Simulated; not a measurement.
# O8Sr4Cr4, PBE +U: a self-consistent calculation at fixed positions

Program: an electronic-structure code (development build), plane waves with its own PAW datasets. The cell is a known structure type with other elements put in, at an estimated volume. It was generated, and needn't be a real material.

## Input

Lengths are in Å, energies in eV and positions fractional. Keys for the starting density, mixing and convergence are left out.

```yaml
crystal:
  lattice:
    - [5.5391496, 8.87616164, 0.0]
    - [2.7695748, -4.43808082, 0.0]
    - [0.0, 0.0, -4.59261714]
  atoms:
    - { symbol: O, position: [0.165, 0.17, 0.75] }
    - { symbol: O, position: [0.665, 0.17, 0.75] }
    - { symbol: O, position: [0.335, 0.83, 0.25] }
    - { symbol: O, position: [0.835, 0.83, 0.25] }
    - { symbol: O, position: [0.085, 0.33, 0.25] }
    - { symbol: O, position: [0.585, 0.33, 0.25] }
    - { symbol: O, position: [0.415, 0.67, 0.75] }
    - { symbol: O, position: [0.915, 0.67, 0.75] }
    - { symbol: Sr, position: [0.1725, 0.655, 0.75] }
    - { symbol: Sr, position: [0.6725, 0.655, 0.75] }
    - { symbol: Sr, position: [0.3275, 0.345, 0.25] }
    - { symbol: Sr, position: [0.8275, 0.345, 0.25] }
    - { symbol: Cr, position: [0.0, 0.0, 0.0], spin: 3.0 }
    - { symbol: Cr, position: [0.5, 0.0, 0.0], spin: -3.0 }
    - { symbol: Cr, position: [0.0, 0.0, 0.5], spin: 3.0 }
    - { symbol: Cr, position: [0.5, 0.0, 0.5], spin: -3.0 }
kpoints:
  mp_grid: { grid: [2, 4, 4], shift: [0.0, 0.0, 0.5] }
magnetization:
  spin_polarized: true
scf:
  occupations: { method: fermi_dirac }
hamiltonian:
  pseudopotentials: { kind: paw }
  xc: pbe
  hubbard:
    projectors: all-electron-ortho-atomic
    sites: [{ species: Cr, l: d, u_eff: 2.22 }]
basis:
  ecutwfc: 420
```

## Result

- Free energy: -32234.3092 eV per cell, -2014.6443 eV per atom (its zero depends on the PAW datasets)
- Energy extrapolated to zero smearing: -32234.3046 eV per cell
- Valence electrons: 144
- k-points at the start of the run: 16 (the crystal's symmetry wasn't imposed)
- Spin: collinear
- Total spin moment of the cell: about 0.0 μB

Electrons near each atom are the smooth valence density's integral over a sphere (radii in Å: O 0.95, Sr 1.40, Cr 1.40). The spheres may overlap, only waves up to 11 Å⁻¹ are summed, and the values aren't ionic charges. The spin moments are the program's own, from other spheres that don't overlap.

| Atom | Electrons | Spin moment, μB |
|---|---|---|
| O 1 | 5.73 | 0.00 |
| O 2 | 5.73 | 0.00 |
| O 3 | 5.73 | 0.00 |
| O 4 | 5.73 | 0.00 |
| O 5 | 5.73 | 0.00 |
| O 6 | 5.73 | 0.00 |
| O 7 | 5.73 | 0.00 |
| O 8 | 5.73 | 0.00 |
| Sr 9 | 8.09 | 0.00 |
| Sr 10 | 8.09 | 0.00 |
| Sr 11 | 8.09 | 0.00 |
| Sr 12 | 8.09 | 0.00 |
| Cr 13 | 14.46 | -2.48 |
| Cr 14 | 14.46 | 2.48 |
| Cr 15 | 14.46 | 2.48 |
| Cr 16 | 14.46 | -2.48 |

Long-wave Fourier components of the smooth valence density, as its integral over the cell times exp(-iG·r), in electrons:

| h k l | d, Å | Re | Im |
|---|---|---|---|
| 0 1 0 | 4.699 | 30.7 | 0.00 |
| 2 0 0 | 4.699 | 30.7 | 0.00 |
| 2 -1 0 | 4.438 | 58.8 | 0.00 |
| 0 1 1 | 3.284 | -17.1 | 0.00 |
| 0 1 -1 | 3.284 | 17.1 | 0.00 |
| 2 0 1 | 3.284 | 17.1 | 0.00 |
| 2 0 -1 | 3.284 | -17.1 | 0.00 |
| 2 -1 1 | 3.191 | 13.4 | 0.00 |
| 2 -1 -1 | 3.191 | -13.4 | 0.00 |
| 2 1 0 | 2.770 | 18.2 | 0.00 |
| 2 -2 0 | 2.610 | 49.2 | 0.00 |
| 4 -1 0 | 2.610 | 49.2 | 0.00 |
| 0 2 0 | 2.350 | 10.8 | 0.00 |
| 4 0 0 | 2.350 | 10.8 | 0.00 |

This state isn't known to be the ground state.
